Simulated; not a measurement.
# IrMg3, PBE0: a self-consistent calculation at fixed positions

Program: an electronic-structure code (development build), plane waves with its own PAW datasets. The cell is a known structure type with other elements put in, at an estimated volume. It was generated, and needn't be a real material.

## Input

Lengths are in Å, energies in eV and positions fractional. Keys for the starting density, mixing and convergence are left out.

```yaml
crystal:
  lattice:
    - [0.0, 4.40191149, 0.0]
    - [4.40191149, 0.0, 0.0]
    - [2.20095575, 2.20095575, -4.26481896]
  atoms:
    - { symbol: Ir, position: [0.0, 0.0, 0.0] }
    - { symbol: Mg, position: [0.5, 0.5, 0.0] }
    - { symbol: Mg, position: [0.25, 0.75, 0.5] }
    - { symbol: Mg, position: [0.75, 0.25, 0.5] }
kpoints:
  mp_grid: { grid: [3, 3, 3], shift: [0, 0, 0] }
magnetization:
  spin_polarized: false
scf:
  occupations: { method: fermi_dirac }
hamiltonian:
  pseudopotentials: { kind: paw }
  xc: pbe0
basis:
  ecutwfc: 420
```

## Result

The hybrid ran on the mesh above. Its free energy and density were then corrected to a 5×5×4 mesh, by adding the change that a PBE run showed between the two meshes.

- Free energy: -17707.2956 eV per cell, -4426.8239 eV per atom (its zero depends on the PAW datasets)
- Valence electrons: 47
- k-points at the start of the run: 6
- Spin: not polarised

Electrons near each atom are the smooth valence density's integral over a sphere (radii in Å: Ir 1.40, Mg 1.40). The spheres may overlap, only waves up to 11 Å⁻¹ are summed, and the values aren't ionic charges.

| Atom | Electrons |
|---|---|
| Ir 1 | 15.72 |
| Mg 2 | 8.85 |
| Mg 3 | 8.89 |
| Mg 4 | 8.89 |

Long-wave Fourier components of the smooth valence density, as the integral over the cell of the density times exp(-iG·r), in electrons:

| h k l | d, Å | Re | Im |
|---|---|---|---|
| 0 0 1 | 4.265 | 4.89 | 0.00 |
| 0 1 1 | 3.912 | 4.55 | 0.00 |
| 1 0 1 | 3.912 | 4.55 | 0.00 |
| 0 1 0 | 3.912 | 4.55 | 0.00 |
| 1 0 0 | 3.912 | 4.55 | 0.00 |
| 1 1 1 | 3.113 | 3.10 | 0.00 |
| 1 -1 0 | 3.113 | 3.10 | 0.00 |
| 1 1 2 | 2.514 | 27.5 | 0.00 |
| 1 -1 1 | 2.514 | 27.5 | 0.00 |
| 1 -1 -1 | 2.514 | 27.5 | 0.00 |
| 1 1 0 | 2.514 | 27.5 | 0.00 |
| 0 1 2 | 2.388 | 1.10 | 0.00 |
| 1 0 2 | 2.388 | 1.10 | 0.00 |
| 0 1 -1 | 2.388 | 1.09 | 0.00 |

This state isn't known to be the ground state.
